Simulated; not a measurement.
# Nb2O8Sc2, PBE: a self-consistent calculation at fixed positions

Program: an electronic-structure code (development build), plane waves with its own PAW datasets. The cell is a known structure type with other elements put in, then strained and with its atoms displaced. It was generated, and needn't be a real material.

## Input

Lengths are in Å, energies in eV and positions fractional. Keys for the starting density, mixing and convergence are left out.

```yaml
crystal:
  lattice:
    - [3.522897, 5.811799, 0.048163]
    - [3.305671, -5.672503, -0.017297]
    - [3.208792, 0.043054, -3.873595]
  atoms:
    - { symbol: Nb, position: [0.10904, 0.901572, 0.732608] }
    - { symbol: Nb, position: [0.87521, 0.092603, 0.262004] }
    - { symbol: O, position: [0.793221, 0.718782, 0.226356] }
    - { symbol: O, position: [0.268639, 0.205457, 0.320166] }
    - { symbol: O, position: [0.20436, 0.276294, 0.803042] }
    - { symbol: O, position: [0.748966, 0.811253, 0.69215] }
    - { symbol: O, position: [0.047734, 0.631144, 0.670537] }
    - { symbol: O, position: [0.367637, 0.949897, 0.83597] }
    - { symbol: O, position: [0.956305, 0.361527, 0.341619] }
    - { symbol: O, position: [0.612404, 0.041133, 0.172282] }
    - { symbol: Sc, position: [0.635706, 0.364159, 0.752366] }
    - { symbol: Sc, position: [0.387181, 0.629164, 0.239029] }
kpoints:
  mp_grid: { grid: [4, 4, 5], shift: [0.0, 0.0, 0.0] }
magnetization:
  spin_polarized: false
scf:
  occupations: { method: fermi_dirac }
  lower_state_search: "off"
hamiltonian:
  pseudopotentials: { kind: paw }
  xc: pbe
basis:
  ecutwfc: 420
```

## Result

- Free energy: -17930.3637 eV per cell, -1494.1970 eV per atom (its zero depends on the PAW datasets)
- Energy extrapolated to zero smearing: -17930.3637 eV per cell
- Valence electrons: 96
- k-points at the start of the run: 42
- Spin: not polarised

Electrons near each atom are the smooth valence density's integral over a sphere (radii in Å: Nb 1.40, O 0.95, Sc 1.40). The spheres may overlap, only waves up to 11 Å⁻¹ are summed, and the values aren't ionic charges.

| Atom | Electrons |
|---|---|
| Nb 1 | 12.42 |
| Nb 2 | 12.27 |
| O 3 | 5.67 |
| O 4 | 5.78 |
| O 5 | 5.67 |
| O 6 | 5.75 |
| O 7 | 5.78 |
| O 8 | 5.70 |
| O 9 | 5.76 |
| O 10 | 5.73 |
| Sc 11 | 9.27 |
| Sc 12 | 9.27 |

Long-wave Fourier components of the smooth valence density, as the integral over the cell of the density times exp(-iG·r), in electrons:

| h k l | d, Å | Re | Im |
|---|---|---|---|
| 1 -1 0 | 5.739 | 5.06 | 0.09 |
| 1 0 0 | 4.863 | 7.39 | 0.97 |
| 0 1 0 | 4.726 | 9.33 | -0.03 |
| 1 0 1 | 4.609 | 0.46 | 1.48 |
| 0 1 1 | 4.538 | -1.95 | 0.45 |
| 0 0 1 | 3.888 | -2.69 | 0.01 |
| 1 1 1 | 3.407 | -0.12 | 0.44 |
| 1 -1 -1 | 3.236 | -29.4 | 1.45 |
| 1 -1 1 | 3.202 | 25.6 | -0.34 |
| 2 -1 0 | 3.154 | -1.28 | -1.13 |
| 2 -1 1 | 3.066 | 6.79 | 1.17 |
| 1 -2 0 | 3.043 | -2.24 | -0.88 |
| 1 -2 -1 | 3.005 | -5.39 | -1.82 |
| 2 0 1 | 2.980 | 25.0 | -1.64 |

This state isn't known to be the ground state.
